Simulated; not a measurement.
# O6Ba2Te2, B3LYP: a self-consistent calculation at fixed positions

Program: an electronic-structure code (development build), plane waves with its own PAW datasets. The cell is strained, with displaced atoms. It was generated, and needn't be a real material.

## Input

Lengths are in Å, energies in eV and positions fractional. Keys for the starting density, mixing and convergence are left out.

```yaml
crystal:
  lattice:
    - [4.784436, -0.031403, 0.017766]
    - [-0.040282, 6.166278, -0.040875]
    - [-2.045177, -0.033278, 7.017061]
  atoms:
    - { symbol: O, position: [0.192686, 0.994355, 0.331726] }
    - { symbol: O, position: [0.835116, 0.509954, 0.679884] }
    - { symbol: O, position: [0.803413, 0.996198, 0.686748] }
    - { symbol: O, position: [0.170537, 0.501764, 0.324836] }
    - { symbol: O, position: [0.663237, 0.266119, 0.128459] }
    - { symbol: O, position: [0.360915, 0.745958, 0.890788] }
    - { symbol: Ba, position: [0.33485, 0.246877, 0.675258] }
    - { symbol: Ba, position: [0.670453, 0.756579, 0.298547] }
    - { symbol: Te, position: [0.056069, 0.229345, 0.139108] }
    - { symbol: Te, position: [0.948522, 0.740936, 0.850457] }
kpoints:
  mp_grid: { grid: [2, 2, 2], shift: [0, 0, 0] }
magnetization:
  spin_polarized: false
scf:
  occupations: { method: fermi_dirac }
hamiltonian:
  pseudopotentials: { kind: paw }
  xc: b3lyp
basis:
  ecutwfc: 420
```

## Result

The hybrid ran on the mesh above. Its free energy and density were then corrected to a 4×3×3 mesh, by adding the change that a BLYP run showed between the two meshes.

- Free energy: -29340.7981 eV per cell, -2934.0798 eV per atom (its zero depends on the PAW datasets)
- Valence electrons: 88
- k-points at the start of the run: 8
- Spin: not polarised

Electrons near each atom are the smooth valence density's integral over a sphere (radii in Å: O 0.95, Ba 1.40, Te 1.40). The spheres may overlap, only waves up to 11 Å⁻¹ are summed, and the values aren't ionic charges.

| Atom | Electrons |
|---|---|
| O 1 | 5.63 |
| O 2 | 5.73 |
| O 3 | 5.64 |
| O 4 | 5.57 |
| O 5 | 5.68 |
| O 6 | 5.67 |
| Ba 7 | 7.29 |
| Ba 8 | 7.29 |
| Te 9 | 14.30 |
| Te 10 | 14.59 |

Long-wave Fourier components of the smooth valence density, as the integral over the cell of the density times exp(-iG·r), in electrons:

| h k l | d, Å | Re | Im |
|---|---|---|---|
| 0 0 1 | 7.024 | 9.60 | -0.09 |
| 0 1 0 | 6.165 | 0.69 | 0.92 |
| 0 1 -1 | 4.664 | 15.4 | 1.83 |
| 0 1 1 | 4.604 | -15.4 | -0.74 |
| 1 0 0 | 4.598 | 19.6 | 0.20 |
| 1 0 -1 | 4.452 | 15.9 | 0.45 |
| 1 -1 0 | 3.715 | 6.66 | -0.71 |
| 1 1 0 | 3.657 | -7.75 | -0.82 |
| 1 -1 -1 | 3.622 | -18.1 | 2.12 |
| 1 1 -1 | 3.597 | 22.9 | 0.54 |
| 0 0 2 | 3.512 | -22.4 | -0.52 |
| 1 0 1 | 3.436 | -3.36 | 1.25 |
| 1 0 -2 | 3.259 | -17.1 | -3.18 |
| 0 2 0 | 3.083 | -16.3 | -2.79 |

This state isn't known to be the ground state.
